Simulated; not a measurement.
# Sn2Ta6, r2SCAN: a self-consistent calculation at fixed positions

Program: an electronic-structure code (development build), plane waves with its own PAW datasets. The cell is disordered. It was generated, and needn't be a real material.

## Input

Lengths are in Å, energies in eV and positions fractional. Keys for the starting density, mixing and convergence are left out.

```yaml
crystal:
  lattice:
    - [4.574986, 0.793295, -0.024576]
    - [-0.368085, 5.460561, 0.452157]
    - [1.392719, -0.845868, 5.715362]
  atoms:
    - { symbol: Sn, position: [0.159788, 0.823262, 0.01776] }
    - { symbol: Sn, position: [0.778692, 0.140056, 0.225956] }
    - { symbol: Ta, position: [0.202239, 0.108982, 0.482844] }
    - { symbol: Ta, position: [0.236681, 0.366642, 0.096613] }
    - { symbol: Ta, position: [0.697934, 0.877045, 0.839104] }
    - { symbol: Ta, position: [0.625581, 0.328826, 0.673277] }
    - { symbol: Ta, position: [0.167588, 0.614774, 0.529542] }
    - { symbol: Ta, position: [0.720101, 0.678558, 0.289476] }
kpoints:
  mp_grid: { grid: [4, 4, 3], shift: [0.5, 0.0, 0.5] }
magnetization:
  spin_polarized: false
scf:
  occupations: { method: cold, width: 0.0167 }
  lower_state_search: "off"
hamiltonian:
  pseudopotentials: { kind: paw }
  xc: r2scan
basis:
  ecutwfc: 500
```

## Result

- Free energy: -71734.5213 eV per cell, -8966.8152 eV per atom (its zero depends on the PAW datasets)
- Energy extrapolated to zero smearing: -71734.5212 eV per cell
- Valence electrons: 106
- k-points at the start of the run: 24
- Spin: not polarised

Electrons near each atom are the smooth valence density's integral over a sphere (radii in Å: Sn 1.40, Ta 1.40). The spheres may overlap, only waves up to 11 Å⁻¹ are summed, and the values aren't ionic charges.

| Atom | Electrons |
|---|---|
| Sn 1 | 13.05 |
| Sn 2 | 13.08 |
| Ta 3 | 11.45 |
| Ta 4 | 11.52 |
| Ta 5 | 11.47 |
| Ta 6 | 11.40 |
| Ta 7 | 11.53 |
| Ta 8 | 11.50 |

Long-wave Fourier components of the smooth valence density, as the integral over the cell of the density times exp(-iG·r), in electrons:

| h k l | d, Å | Re | Im |
|---|---|---|---|
| 0 0 1 | 5.791 | -0.75 | -10.1 |
| 0 1 0 | 5.434 | 3.80 | 1.48 |
| 1 0 0 | 4.514 | 4.53 | -0.24 |
| 0 1 -1 | 4.180 | 9.48 | 7.37 |
| 1 0 1 | 3.993 | 1.33 | -7.45 |
| 0 1 1 | 3.776 | 3.61 | 6.88 |
| 1 1 0 | 3.701 | 3.78 | 12.3 |
| 1 -1 0 | 3.281 | 2.03 | 0.65 |
| 1 1 1 | 3.277 | -2.91 | 8.46 |
| 1 0 -1 | 3.243 | 0.71 | 7.86 |
| 1 -1 1 | 3.161 | 6.84 | 1.95 |
| 1 1 -1 | 2.981 | 4.73 | 4.65 |
| 0 0 2 | 2.896 | 2.56 | -7.48 |
| 0 2 0 | 2.717 | -11.4 | -1.01 |

This state isn't known to be the ground state.
